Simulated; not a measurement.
# C8Sc6Rh2, a composed functional: a self-consistent calculation at fixed positions

Program: an electronic-structure code (development build), plane waves with its own PAW datasets. The cell is strained, with displaced atoms. It was generated, and needn't be a real material.

## Input

Lengths are in Å, energies in eV and positions fractional. Keys for the starting density, mixing and convergence are left out.

```yaml
crystal:
  lattice:
    - [5.733559, -0.005781, 0.004322]
    - [2.873104, -6.284949, 0.011564]
    - [1.583927, 0.006656, -5.500752]
  atoms:
    - { symbol: C, position: [0.278056, 0.257839, 0.902782] }
    - { symbol: C, position: [0.489651, 0.258549, 0.07265] }
    - { symbol: C, position: [0.696133, 0.735907, 0.049609] }
    - { symbol: C, position: [0.54596, 0.714566, 0.917167] }
    - { symbol: Sc, position: [0.304033, 0.413706, 0.505522] }
    - { symbol: Sc, position: [0.701221, 0.636377, 0.517934] }
    - { symbol: Sc, position: [0.766012, 0.980664, 0.744064] }
    - { symbol: Sc, position: [0.254989, 0.980443, 0.25243] }
    - { symbol: C, position: [0.04529, 0.730098, 0.412082] }
    - { symbol: C, position: [0.208869, 0.721347, 0.594247] }
    - { symbol: C, position: [0.935932, 0.248338, 0.556172] }
    - { symbol: C, position: [0.757453, 0.253381, 0.417964] }
    - { symbol: Rh, position: [0.26813, 0.024912, 0.713167] }
    - { symbol: Rh, position: [0.753611, 0.000476, 0.250312] }
    - { symbol: Sc, position: [0.175271, 0.615926, 0.033353] }
    - { symbol: Sc, position: [0.774111, 0.394892, 0.002851] }
kpoints:
  mp_grid: { grid: [4, 3, 3], shift: [0.5, 0.0, 0.5] }
magnetization:
  spin_polarized: false
scf:
  occupations: { method: fermi_dirac, width: 0.0958 }
  lower_state_search: "off"
hamiltonian:
  pseudopotentials: { kind: paw }
  xc: { exchange: r2scan, correlation: pbe }
basis:
  ecutwfc: 500
```

## Result

- Free energy: -27693.0643 eV per cell, -1730.8165 eV per atom (its zero depends on the PAW datasets)
- Energy extrapolated to zero smearing: -27692.9961 eV per cell
- Valence electrons: 132
- k-points at the start of the run: 18
- Spin: not polarised

Electrons near each atom are the smooth valence density's integral over a sphere (radii in Å: C 1.06, Sc 1.40, Rh 1.40). The spheres may overlap, only waves up to 11 Å⁻¹ are summed, and the values aren't ionic charges.

| Atom | Electrons |
|---|---|
| C 1 | 3.75 |
| C 2 | 3.78 |
| C 3 | 4.24 |
| C 4 | 4.31 |
| Sc 5 | 9.95 |
| Sc 6 | 9.74 |
| Sc 7 | 9.72 |
| Sc 8 | 9.63 |
| C 9 | 4.11 |
| C 10 | 3.96 |
| C 11 | 4.02 |
| C 12 | 4.09 |
| Rh 13 | 16.43 |
| Rh 14 | 16.54 |
| Sc 15 | 9.73 |
| Sc 16 | 9.91 |

Long-wave Fourier components of the smooth valence density, as its integral over the cell times exp(-iG·r), in electrons:

| h k l | d, Å | Re | Im |
|---|---|---|---|
| 0 1 0 | 6.282 | 17.5 | 2.48 |
| 0 0 1 | 5.502 | -3.83 | -0.34 |
| 1 1 0 | 5.052 | -0.95 | 3.40 |
| 1 0 0 | 5.042 | -1.94 | 1.99 |
| 1 0 1 | 4.300 | 10.4 | 1.89 |
| 1 1 1 | 4.299 | 16.6 | -5.65 |
| 0 1 -1 | 4.145 | -5.66 | -0.19 |
| 0 1 1 | 4.133 | -2.10 | -0.85 |
| 1 2 0 | 3.339 | -4.25 | -4.89 |
| 1 -1 0 | 3.330 | 0.87 | -0.80 |
| 1 1 -1 | 3.327 | -13.1 | 6.27 |
| 1 0 -1 | 3.321 | -13.2 | 5.51 |
| 0 2 0 | 3.141 | 19.7 | -3.58 |
| 1 -1 1 | 3.090 | -4.39 | 4.51 |

This state isn't known to be the ground state.
